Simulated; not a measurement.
# Ga2Rb4I12, a composed functional: a self-consistent calculation at fixed positions

Program: an electronic-structure code (development build), plane waves with its own PAW datasets. The cell is disordered. It was generated, and needn't be a real material.

## Input

Lengths are in Å, energies in eV and positions fractional. Keys for the starting density, mixing and convergence are left out.

```yaml
crystal:
  lattice:
    - [10.768424, 0.019406, 2.484293]
    - [-1.135767, 8.074714, -0.092837]
    - [-0.365554, -0.613396, 8.766365]
  atoms:
    - { symbol: Ga, position: [0.395532, 0.359832, 0.464286] }
    - { symbol: Ga, position: [0.048128, 0.506481, 0.016217] }
    - { symbol: Rb, position: [0.747153, 0.608687, 0.710551] }
    - { symbol: Rb, position: [0.68266, 0.168858, 0.411275] }
    - { symbol: Rb, position: [0.949546, 0.198052, 0.719217] }
    - { symbol: Rb, position: [0.986304, 0.845116, 0.320443] }
    - { symbol: I, position: [0.323696, 0.970003, 0.366329] }
    - { symbol: I, position: [0.467571, 0.773758, 0.623396] }
    - { symbol: I, position: [0.332048, 0.10253, 0.724525] }
    - { symbol: I, position: [0.708324, 0.56714, 0.200739] }
    - { symbol: I, position: [0.601642, 0.066022, 0.834556] }
    - { symbol: I, position: [0.071922, 0.413572, 0.346134] }
    - { symbol: I, position: [0.19397, 0.568655, 0.641457] }
    - { symbol: I, position: [0.470095, 0.727702, 0.103109] }
    - { symbol: I, position: [0.777674, 0.923994, 0.040645] }
    - { symbol: I, position: [0.04746, 0.831915, 0.864772] }
    - { symbol: I, position: [0.143513, 0.17189, 0.042528] }
    - { symbol: I, position: [0.425034, 0.253304, 0.111113] }
kpoints:
  mp_grid: { grid: [2, 3, 2], shift: [0.0, 0.0, 0.0] }
magnetization:
  spin_polarized: false
scf:
  occupations: { method: fermi_dirac, width: 0.0216 }
  lower_state_search: "off"
hamiltonian:
  pseudopotentials: { kind: paw }
  xc:
    exchange: { pbe: { weight: 1.0, kappa: 1.162, mu: 0.2214 } }
    correlation: pbesol
basis:
  ecutwfc: 420
```

## Result

- Free energy: -111075.8290 eV per cell, -6170.8794 eV per atom (its zero depends on the PAW datasets)
- Energy extrapolated to zero smearing: -111075.8173 eV per cell
- Valence electrons: 266
- k-points at the start of the run: 8
- Spin: not polarised

Electrons near each atom are the smooth valence density's integral over a sphere (radii in Å: Ga 1.40, Rb 1.40, I 1.40). The spheres may overlap, only waves up to 11 Å⁻¹ are summed, and the values aren't ionic charges.

| Atom | Electrons |
|---|---|
| Ga 1 | 11.55 |
| Ga 2 | 11.57 |
| Rb 3 | 7.44 |
| Rb 4 | 7.44 |
| Rb 5 | 7.45 |
| Rb 6 | 7.45 |
| I 7 | 15.01 |
| I 8 | 15.06 |
| I 9 | 15.02 |
| I 10 | 15.07 |
| I 11 | 15.04 |
| I 12 | 15.09 |
| I 13 | 15.05 |
| I 14 | 15.01 |
| I 15 | 15.08 |
| I 16 | 15.08 |
| I 17 | 15.06 |
| I 18 | 15.04 |

Long-wave Fourier components of the smooth valence density, as its integral over the cell times exp(-iG·r), in electrons:

| h k l | d, Å | Re | Im |
|---|---|---|---|
| 1 0 0 | 10.778 | -15.9 | -33.2 |
| 0 0 1 | 8.635 | 22.3 | -3.37 |
| 0 1 0 | 8.068 | 13.8 | 2.89 |
| 1 0 1 | 7.402 | 23.3 | 24.9 |
| 1 -1 0 | 6.886 | -0.58 | 1.20 |
| 1 0 -1 | 6.227 | 7.69 | 21.5 |
| 1 1 0 | 6.102 | -44.1 | 2.73 |
| 0 1 -1 | 6.051 | 28.9 | -19.8 |
| 1 -1 1 | 5.845 | 18.8 | -24.2 |
| 0 1 1 | 5.751 | 10.1 | 26.1 |
| 2 0 0 | 5.389 | 16.8 | -7.90 |
| 1 1 1 | 5.133 | -28.5 | 14.7 |
| 1 -1 -1 | 5.017 | 31.2 | 19.9 |
| 2 0 1 | 4.981 | 19.8 | -23.0 |

This state isn't known to be the ground state.
